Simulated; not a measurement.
# Si6In2FeP, r2SCAN: a self-consistent calculation at fixed positions

Program: an electronic-structure code (development build), plane waves with its own PAW datasets. The cell is a crystal's, with a point defect. It was generated, and needn't be a real material.

## Input

Lengths are in Å, energies in eV and positions fractional. Keys for the starting density, mixing and convergence are left out.

```yaml
crystal:
  lattice:
    - [8.541631, -0.012705, -0.018514]
    - [-4.281818, 7.359421, 0.00162]
    - [-0.007855, -0.003741, 3.604048]
  atoms:
    - { symbol: Si, position: [0.255364, 0.99595, 0.486857] }
    - { symbol: Si, position: [0.744986, 0.745999, 0.502941] }
    - { symbol: Si, position: [0.002205, 0.253135, 0.486425] }
    - { symbol: In, position: [0.324052, 0.670475, 0.493447] }
    - { symbol: In, position: [0.666448, 0.3216, 0.539772] }
    - { symbol: Fe, position: [0.992442, 0.983985, 0.00457] }
    - { symbol: Si, position: [0.604215, 0.007197, 0.018551] }
    - { symbol: Si, position: [0.393781, 0.387698, 0.012699] }
    - { symbol: Si, position: [0.000612, 0.60688, 0.001446] }
    - { symbol: P, position: [0.673913, 0.586873, 0.954071] }
kpoints:
  mp_grid: { grid: [3, 3, 5], shift: [0.5, 0.5, 0.5] }
magnetization:
  spin_polarized: false
scf:
  occupations: { method: fermi_dirac }
  lower_state_search: "off"
hamiltonian:
  pseudopotentials: { kind: paw }
  xc: r2scan
basis:
  ecutwfc: 500
```

## Result

- Free energy: -20291.3334 eV per cell, -2029.1333 eV per atom (its zero depends on the PAW datasets)
- Energy extrapolated to zero smearing: -20291.2100 eV per cell
- Valence electrons: 71
- k-points at the start of the run: 23
- Spin: not polarised

Electrons near each atom are the smooth valence density's integral over a sphere (radii in Å: Si 1.40, In 1.40, Fe 1.40, P 1.39). The spheres may overlap, only waves up to 11 Å⁻¹ are summed, and the values aren't ionic charges.

| Atom | Electrons |
|---|---|
| Si 1 | 2.70 |
| Si 2 | 3.56 |
| Si 3 | 2.67 |
| In 4 | 11.29 |
| In 5 | 11.38 |
| Fe 6 | 15.14 |
| Si 7 | 2.70 |
| Si 8 | 3.10 |
| Si 9 | 2.76 |
| P 10 | 5.17 |

Long-wave Fourier components of the smooth valence density, as its integral over the cell times exp(-iG·r), in electrons:

| h k l | d, Å | Re | Im |
|---|---|---|---|
| 1 -1 0 | 7.396 | 6.51 | -3.27 |
| 1 0 0 | 7.377 | 3.16 | 4.00 |
| 0 1 0 | 7.353 | 2.07 | 3.26 |
| 2 -1 0 | 4.271 | 27.9 | 3.45 |
| 1 -2 0 | 4.257 | 24.2 | -2.15 |
| 1 1 0 | 4.246 | 27.3 | 0.46 |
| 2 -2 0 | 3.698 | 8.44 | -3.51 |
| 2 0 0 | 3.688 | 2.29 | -1.46 |
| 0 2 0 | 3.676 | 3.92 | -0.20 |
| 0 0 1 | 3.604 | -2.18 | 1.60 |
| 1 0 -1 | 3.244 | 19.3 | 4.10 |
| 1 -1 -1 | 3.243 | 18.4 | -1.27 |
| 0 1 -1 | 3.239 | 13.9 | 3.73 |
| 1 -1 1 | 3.236 | 23.0 | -2.63 |

This state isn't known to be the ground state.
